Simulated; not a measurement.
# Ba4As2, a composed functional: a self-consistent calculation at fixed positions

Program: an electronic-structure code (development build), plane waves with its own PAW datasets. The cell is strained, with displaced atoms. It was generated, and needn't be a real material.

## Input

Lengths are in Å, energies in eV and positions fractional. Keys for the starting density, mixing and convergence are left out.

```yaml
crystal:
  lattice:
    - [-0.131736, 5.072907, -0.11654]
    - [5.280865, -0.131736, -0.019174]
    - [2.607006, 2.667772, -8.738887]
  atoms:
    - { symbol: Ba, position: [0.549136, 0.979895, 0.001556] }
    - { symbol: Ba, position: [0.006912, 0.492853, 0.019644] }
    - { symbol: Ba, position: [0.316796, 0.333983, 0.336946] }
    - { symbol: Ba, position: [0.640848, 0.653039, 0.642439] }
    - { symbol: As, position: [0.082237, 0.14583, 0.714923] }
    - { symbol: As, position: [0.859745, 0.872523, 0.274593] }
kpoints:
  mp_grid: { grid: [4, 4, 2], shift: [0.5, 0.0, 0.0] }
magnetization:
  spin_polarized: false
scf:
  occupations: { method: fermi_dirac }
  lower_state_search: "off"
hamiltonian:
  pseudopotentials: { kind: paw }
  xc: { exchange: r2scan, correlation: pbe }
basis:
  ecutwfc: 500
```

## Result

- Free energy: -33589.6099 eV per cell, -5598.2683 eV per atom (its zero depends on the PAW datasets)
- Energy extrapolated to zero smearing: -33589.5742 eV per cell
- Valence electrons: 70
- k-points at the start of the run: 16
- Spin: not polarised

Electrons near each atom are the smooth valence density's integral over a sphere (radii in Å: Ba 1.40, As 1.40). The spheres may overlap, only waves up to 11 Å⁻¹ are summed, and the values aren't ionic charges.

| Atom | Electrons |
|---|---|
| Ba 1 | 7.44 |
| Ba 2 | 7.42 |
| Ba 3 | 7.35 |
| Ba 4 | 7.34 |
| As 5 | 14.01 |
| As 6 | 14.05 |

Long-wave Fourier components of the smooth valence density, as its integral over the cell times exp(-iG·r), in electrons:

| h k l | d, Å | Re | Im |
|---|---|---|---|
| 0 0 1 | 8.664 | 1.98 | -1.90 |
| 0 1 1 | 5.060 | 11.3 | 0.32 |
| 0 1 0 | 5.034 | 10.0 | -0.78 |
| 1 0 1 | 4.922 | 7.57 | 2.73 |
| 1 0 0 | 4.802 | 13.1 | 4.41 |
| 0 0 2 | 4.332 | -15.6 | -3.53 |
| 0 1 2 | 3.913 | -11.5 | 2.99 |
| 1 0 2 | 3.898 | -12.5 | -2.77 |
| 0 1 -1 | 3.878 | -10.6 | 1.47 |
| 1 -1 0 | 3.750 | 22.9 | 8.71 |
| 1 0 -1 | 3.724 | -8.28 | -0.19 |
| 1 1 1 | 3.563 | 21.8 | 6.92 |
| 1 -1 1 | 3.477 | -20.0 | -0.08 |
| 1 -1 -1 | 3.408 | -13.3 | 1.28 |

This state isn't known to be the ground state.
